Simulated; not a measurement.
# Zn2Mn4O8, PBEsol: a self-consistent calculation at fixed positions

Program: an electronic-structure code (development build), plane waves with its own PAW datasets. The cell is a slab in vacuum. It was generated, and needn't be a real material.

## Input

Lengths are in Å, energies in eV and positions fractional. Keys for the starting density, mixing and convergence are left out.

```yaml
crystal:
  lattice:
    - [6.305334, 0.0, 0.0]
    - [0.837859, 6.222301, 0.0]
    - [0.0, 0.0, 12.970754]
  atoms:
    - { symbol: Zn, position: [0.179664, 0.817384, 0.115448] }
    - { symbol: Zn, position: [0.22481, 0.336043, 0.284522] }
    - { symbol: Mn, position: [0.695682, 0.074253, 0.199448] }
    - { symbol: Mn, position: [0.945002, 0.314095, 0.041037] }
    - { symbol: Mn, position: [0.444116, 0.315341, 0.041349] }
    - { symbol: Mn, position: [0.708319, 0.58302, 0.205641] }
    - { symbol: O, position: [0.938255, 0.310651, 0.189112] }
    - { symbol: O, position: [0.176275, 0.538042, 0.035926] }
    - { symbol: O, position: [0.694279, 0.527445, 0.0532] }
    - { symbol: O, position: [0.942189, 0.819697, 0.211905] }
    - { symbol: O, position: [0.470693, 0.80511, 0.20632] }
    - { symbol: O, position: [0.478645, 0.306426, 0.192025] }
    - { symbol: O, position: [0.193728, 0.082955, 0.032495] }
    - { symbol: O, position: [0.689753, 0.081424, 0.052564] }
kpoints:
  mp_grid: { grid: [3, 3, 1], shift: [0.5, 0.0, 0.0] }
magnetization:
  spin_polarized: false
scf:
  occupations: { method: fermi_dirac }
  lower_state_search: "off"
hamiltonian:
  pseudopotentials: { kind: paw }
  xc: pbesol
basis:
  ecutwfc: 420
```

## Result

- Free energy: -26509.5346 eV per cell, -1893.5382 eV per atom (its zero depends on the PAW datasets)
- Energy extrapolated to zero smearing: -26509.0402 eV per cell
- Valence electrons: 132
- k-points at the start of the run: 5
- Spin: not polarised

Electrons near each atom are the smooth valence density's integral over a sphere (radii in Å: Zn 1.40, Mn 1.40, O 0.95). The spheres may overlap, only waves up to 11 Å⁻¹ are summed, and the values aren't ionic charges.

| Atom | Electrons |
|---|---|
| Zn 1 | 11.44 |
| Zn 2 | 11.00 |
| Mn 3 | 14.71 |
| Mn 4 | 14.68 |
| Mn 5 | 14.47 |
| Mn 6 | 14.47 |
| O 7 | 5.53 |
| O 8 | 5.50 |
| O 9 | 5.50 |
| O 10 | 5.50 |
| O 11 | 5.48 |
| O 12 | 5.62 |
| O 13 | 5.50 |
| O 14 | 5.50 |

Long-wave Fourier components of the smooth valence density, as the integral over the cell of the density times exp(-iG·r), in electrons:

| h k l | d, Å | Re | Im |
|---|---|---|---|
| 0 0 1 | 12.971 | 73.2 | -83.4 |
| 0 0 2 | 6.485 | -6.30 | -60.0 |
| 1 0 0 | 6.249 | -1.74 | 7.61 |
| 0 1 0 | 6.222 | -12.2 | -26.4 |
| 1 0 1 | 5.630 | 11.8 | 6.72 |
| 1 0 -1 | 5.630 | -9.82 | -0.72 |
| 0 1 1 | 5.610 | -15.0 | -13.4 |
| 0 1 -1 | 5.610 | 1.95 | -23.3 |
| 1 1 0 | 4.737 | -0.67 | 4.15 |
| 1 0 2 | 4.500 | 18.2 | -12.7 |
| 1 0 -2 | 4.500 | -5.50 | -16.2 |
| 0 1 2 | 4.490 | -7.07 | -16.2 |
| 0 1 -2 | 4.490 | -2.36 | -14.7 |
| 1 1 1 | 4.449 | 12.7 | 2.74 |

This state isn't known to be the ground state. Spin polarisation was switched off, and a magnetic state may lie much lower.
